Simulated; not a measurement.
# Cd2O2Br2H2, a composed functional: a self-consistent calculation at fixed positions

Program: an electronic-structure code (development build), plane waves with its own PAW datasets. The cell is a known structure type with other elements put in, then strained and with its atoms displaced. It was generated, and needn't be a real material.

## Input

Lengths are in Å, energies in eV and positions fractional. Keys for the starting density, mixing and convergence are left out.

```yaml
crystal:
  lattice:
    - [3.845089, 0.001376, -0.009121]
    - [-1.921353, 3.323507, 0.027923]
    - [-0.025462, 0.075308, 10.72248]
  atoms:
    - { symbol: Cd, position: [0.338895, 0.668578, 0.009017] }
    - { symbol: Cd, position: [0.65674, 0.351444, 0.508691] }
    - { symbol: O, position: [0.002726, 0.978918, 0.082425] }
    - { symbol: O, position: [0.99053, 0.002202, 0.586688] }
    - { symbol: Br, position: [0.328837, 0.665305, 0.337519] }
    - { symbol: Br, position: [0.644323, 0.299969, 0.839429] }
    - { symbol: H, position: [0.98604, 0.993119, 0.173783] }
    - { symbol: H, position: [0.003145, 0.00422, 0.687366] }
kpoints:
  mp_grid: { grid: [5, 5, 2], shift: [0.5, 0.0, 0.0] }
magnetization:
  spin_polarized: false
scf:
  occupations: { method: cold, width: 0.295 }
  lower_state_search: "off"
hamiltonian:
  pseudopotentials: { kind: paw }
  xc: { exchange: { b88: 0.11, pbe: 0.89 }, correlation: lyp }
basis:
  ecutwfc: 420
```

## Result

- Free energy: -23246.2713 eV per cell, -2905.7839 eV per atom (its zero depends on the PAW datasets)
- Energy extrapolated to zero smearing: -23246.2713 eV per cell
- Valence electrons: 68
- k-points at the start of the run: 26
- Spin: not polarised

Electrons near each atom are the smooth valence density's integral over a sphere (radii in Å: Cd 1.40, O 0.95, Br 1.40, H 0.66). The spheres may overlap, only waves up to 11 Å⁻¹ are summed, and the values aren't ionic charges.

| Atom | Electrons |
|---|---|
| Cd 1 | 18.55 |
| Cd 2 | 18.53 |
| O 3 | 5.77 |
| O 4 | 5.68 |
| Br 5 | 6.09 |
| Br 6 | 6.10 |
| H 7 | 1.01 |
| H 8 | 0.81 |

Long-wave Fourier components of the smooth valence density, as its integral over the cell times exp(-iG·r), in electrons:

| h k l | d, Å | Re | Im |
|---|---|---|---|
| 0 0 1 | 10.722 | 0.21 | 0.09 |
| 0 0 2 | 5.361 | 34.0 | -5.07 |
| 0 0 3 | 3.574 | 0.38 | -0.11 |
| 1 0 0 | 3.329 | -8.58 | -0.29 |
| 1 -1 0 | 3.327 | -4.81 | -1.14 |
| 0 1 0 | 3.324 | -7.67 | 1.23 |
| 1 -1 -1 | 3.188 | -7.39 | 21.4 |
| 0 1 1 | 3.188 | 8.45 | 21.5 |
| 1 0 1 | 3.182 | -5.74 | -21.1 |
| 1 0 -1 | 3.177 | 6.10 | -20.6 |
| 1 -1 1 | 3.168 | 3.46 | 21.6 |
| 0 1 -1 | 3.162 | -4.63 | 20.2 |
| 0 1 2 | 2.843 | -8.59 | -7.48 |
| 1 -1 -2 | 2.841 | -5.40 | 8.53 |

This state isn't known to be the ground state.
